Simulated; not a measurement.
# Rh3Pa, PBE with spin-orbit coupling: a self-consistent calculation at fixed positions

Program: an electronic-structure code (development build), plane waves with its own PAW datasets. The cell matches entry 1523566 of the Crystallography Open Database, at 1.004 times its volume per atom.

## Input

Lengths are in Å, energies in eV and positions fractional. Keys for the starting density, mixing and convergence are left out.

```yaml
crystal:
  lattice:
    - [4.041984, 0.0, 0.0]
    - [0.0, 4.041984, 0.0]
    - [0.0, 0.0, 4.041984]
  atoms:
    - { symbol: Rh, position: [0.0, 0.5, 0.5] }
    - { symbol: Rh, position: [0.5, 0.0, 0.5] }
    - { symbol: Rh, position: [0.5, 0.5, 0.0] }
    - { symbol: Pa, position: [0.0, 0.0, 0.0] }
kpoints:
  mp_grid: { grid: [5, 5, 5], shift: [0.5, 0.5, 0.5] }
magnetization:
  noncollinear: true
  spin_orbit: true
scf:
  occupations: { method: fermi_dirac }
hamiltonian:
  pseudopotentials: { kind: paw_fr }
  xc: pbe
basis:
  ecutwfc: 420
```

## Result

- Free energy: -32944.5131 eV per cell, -8236.1283 eV per atom (its zero depends on the PAW datasets)
- Energy extrapolated to zero smearing: -32944.4541 eV per cell
- Valence electrons: 64
- k-points at the start of the run: 10
- Spin: spinor wavefunctions, with every site's spin moment under 0.01 μB

Electrons near each atom are the smooth valence density's integral over a sphere (radii in Å: Rh 1.40, Pa 1.40). The spheres may overlap, only waves up to 11 Å⁻¹ are summed, and the values aren't ionic charges.

| Atom | Electrons |
|---|---|
| Rh 1 | 16.41 |
| Rh 2 | 16.41 |
| Rh 3 | 16.41 |
| Pa 4 | 9.93 |

Long-wave Fourier components of the smooth valence density, as its integral over the cell times exp(-iG·r), in electrons:

| h k l | d, Å | Re | Im |
|---|---|---|---|
| 0 0 1 | 4.042 | -5.85 | 0.00 |
| 0 1 0 | 4.042 | -5.85 | 0.00 |
| 1 0 0 | 4.042 | -5.85 | 0.00 |
| 0 1 1 | 2.858 | -6.01 | 0.00 |
| 0 1 -1 | 2.858 | -6.01 | 0.00 |
| 1 0 1 | 2.858 | -6.01 | 0.00 |
| 1 0 -1 | 2.858 | -6.01 | 0.00 |
| 1 1 0 | 2.858 | -6.01 | 0.00 |
| 1 -1 0 | 2.858 | -6.01 | 0.00 |
| 1 1 1 | 2.334 | 27.3 | 0.00 |
| 1 1 -1 | 2.334 | 27.3 | 0.00 |
| 1 -1 1 | 2.334 | 27.3 | 0.00 |
| 1 -1 -1 | 2.334 | 27.3 | 0.00 |
| 0 0 2 | 2.021 | 21.9 | 0.00 |

This state isn't known to be the ground state.
